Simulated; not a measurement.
# CsI2NLi6, a composed functional: a self-consistent calculation at fixed positions

Program: an electronic-structure code (development build), plane waves with its own PAW datasets. The cell is a known structure type with other elements put in, then strained and with its atoms displaced. It was generated, and needn't be a real material.

## Input

Lengths are in Å, energies in eV and positions fractional. Keys for the starting density, mixing and convergence are left out.

```yaml
crystal:
  lattice:
    - [0.025588, 4.872469, 4.800479]
    - [4.832226, -0.029426, 4.855493]
    - [4.807163, 4.90242, -0.004363]
  atoms:
    - { symbol: Cs, position: [0.012115, 0.00839, 0.983148] }
    - { symbol: I, position: [0.78267, 0.738775, 0.733993] }
    - { symbol: I, position: [0.252956, 0.244569, 0.24855] }
    - { symbol: "N", position: [0.521182, 0.479731, 0.509234] }
    - { symbol: Li, position: [0.704044, 0.292606, 0.679428] }
    - { symbol: Li, position: [0.665282, 0.337242, 0.32699] }
    - { symbol: Li, position: [0.294, 0.696282, 0.274667] }
    - { symbol: Li, position: [0.337099, 0.688645, 0.67292] }
    - { symbol: Li, position: [0.701799, 0.696969, 0.312098] }
    - { symbol: Li, position: [0.307115, 0.340857, 0.69753] }
kpoints:
  mp_grid: { grid: [3, 3, 3], shift: [0.0, 0.0, 0.0] }
magnetization:
  spin_polarized: false
scf:
  occupations: { method: fermi_dirac, width: 0.0129 }
  lower_state_search: "off"
hamiltonian:
  pseudopotentials: { kind: paw }
  xc: { exchange: { rpbe: 0.43, slater: 0.57 }, correlation: lda }
basis:
  ecutwfc: 420
```

## Result

- Free energy: -22124.8892 eV per cell, -2212.4889 eV per atom (its zero depends on the PAW datasets)
- Energy extrapolated to zero smearing: -22124.8877 eV per cell
- Valence electrons: 66
- k-points at the start of the run: 14
- Spin: not polarised

Electrons near each atom are the smooth valence density's integral over a sphere (radii in Å: Cs 1.40, I 1.40, N 1.02, Li 1.40). The spheres may overlap, only waves up to 11 Å⁻¹ are summed, and the values aren't ionic charges.

| Atom | Electrons |
|---|---|
| Cs 1 | 6.71 |
| I 2 | 15.08 |
| I 3 | 15.08 |
| N 4 | 5.00 |
| Li 5 | 3.35 |
| Li 6 | 3.94 |
| Li 7 | 2.58 |
| Li 8 | 3.20 |
| Li 9 | 2.91 |
| Li 10 | 3.41 |

Long-wave Fourier components of the smooth valence density, as its integral over the cell times exp(-iG·r), in electrons:

| h k l | d, Å | Re | Im |
|---|---|---|---|
| 0 1 0 | 5.638 | -4.96 | -0.61 |
| 0 0 1 | 5.598 | -5.46 | 0.71 |
| 1 1 1 | 5.593 | -4.78 | 0.45 |
| 1 0 0 | 5.553 | -1.50 | -0.05 |
| 1 0 1 | 4.902 | -11.7 | -0.08 |
| 1 1 0 | 4.830 | -11.0 | 1.16 |
| 0 1 1 | 4.807 | -10.4 | -1.93 |
| 0 1 -1 | 3.462 | 28.6 | 0.43 |
| 1 1 2 | 3.432 | 28.7 | -0.71 |
| 1 -1 0 | 3.432 | 28.4 | -4.57 |
| 1 2 1 | 3.425 | 29.3 | 3.07 |
| 2 1 1 | 3.420 | 27.8 | -4.21 |
| 1 0 -1 | 3.389 | 28.4 | -5.17 |
| 1 -1 1 | 2.959 | -0.05 | 1.37 |

This state isn't known to be the ground state.
